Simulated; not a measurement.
# RbCo, r2SCAN with spin-orbit coupling: a self-consistent calculation at fixed positions

Program: an electronic-structure code (development build), plane waves with its own PAW datasets. The cell is a known structure type with other elements put in, then strained and with its atoms displaced. It was generated, and needn't be a real material.

## Input

Lengths are in Å, energies in eV and positions fractional. Keys for the starting density, mixing and convergence are left out.

```yaml
crystal:
  lattice:
    - [0.037813, 3.086778, 3.126383]
    - [3.138932, 0.005326, 3.158871]
    - [3.085606, 3.065939, 0.058652]
  atoms:
    - { symbol: Rb, position: [0.011765, 0.986227, 0.012134] }
    - { symbol: Co, position: [0.49231, 0.496294, 0.509563], spin: 3, spin_axis: [0.7093, 0.70478, 0.01348] }
kpoints:
  mp_grid: { grid: [5, 5, 5], shift: [0.5, 0.5, 0.0] }
magnetization:
  noncollinear: true
  spin_orbit: true
scf:
  occupations: { method: gaussian, width: 0.016 }
hamiltonian:
  pseudopotentials: { kind: paw_fr }
  xc: r2scan
basis:
  ecutwfc: 500
```

## Result

- Free energy: -8401.0265 eV per cell, -4200.5132 eV per atom (its zero depends on the PAW datasets)
- Energy extrapolated to zero smearing: -8401.0265 eV per cell
- Valence electrons: 26
- k-points at the start of the run: 125
- Spin: spinor wavefunctions
- Total spin moment of the cell: about (1.4, 1.4, 0.0) μB

Electrons near each atom are the smooth valence density's integral over a sphere (radii in Å: Rb 1.40, Co 1.39). The spheres may overlap, only waves up to 11 Å⁻¹ are summed, and the values aren't ionic charges. The spin moments are the program's own, under a smooth weight round each atom that overlaps its neighbours', so an atom can show some of a neighbour's spin and they needn't add up to the total.

| Atom | Electrons | Spin moment (x, y, z), μB |
|---|---|---|
| Rb 1 | 7.55 | 0.00, 0.00, 0.00 |
| Co 2 | 16.10 | 1.35, 1.34, 0.03 |

Long-wave Fourier components of the smooth valence density, as its integral over the cell times exp(-iG·r), in electrons:

| h k l | d, Å | Re | Im |
|---|---|---|---|
| 1 1 1 | 3.610 | -8.62 | -0.48 |
| 0 1 0 | 3.602 | -8.63 | 0.12 |
| 1 0 0 | 3.553 | -8.60 | -1.02 |
| 0 0 1 | 3.521 | -8.58 | 0.44 |
| 1 1 0 | 3.112 | 17.1 | 0.97 |
| 0 1 1 | 3.092 | 17.1 | -0.42 |
| 1 0 1 | 3.074 | 17.0 | -0.79 |
| 1 2 1 | 2.227 | 13.0 | 0.42 |
| 2 1 1 | 2.196 | 12.8 | 0.30 |
| 1 -1 0 | 2.186 | 12.7 | -0.12 |
| 0 1 -1 | 2.178 | 12.6 | 1.24 |
| 1 1 2 | 2.174 | 12.6 | -0.82 |
| 1 0 -1 | 2.162 | 12.5 | 1.12 |
| 2 2 1 | 1.892 | -7.60 | -0.84 |

This state isn't known to be the ground state.
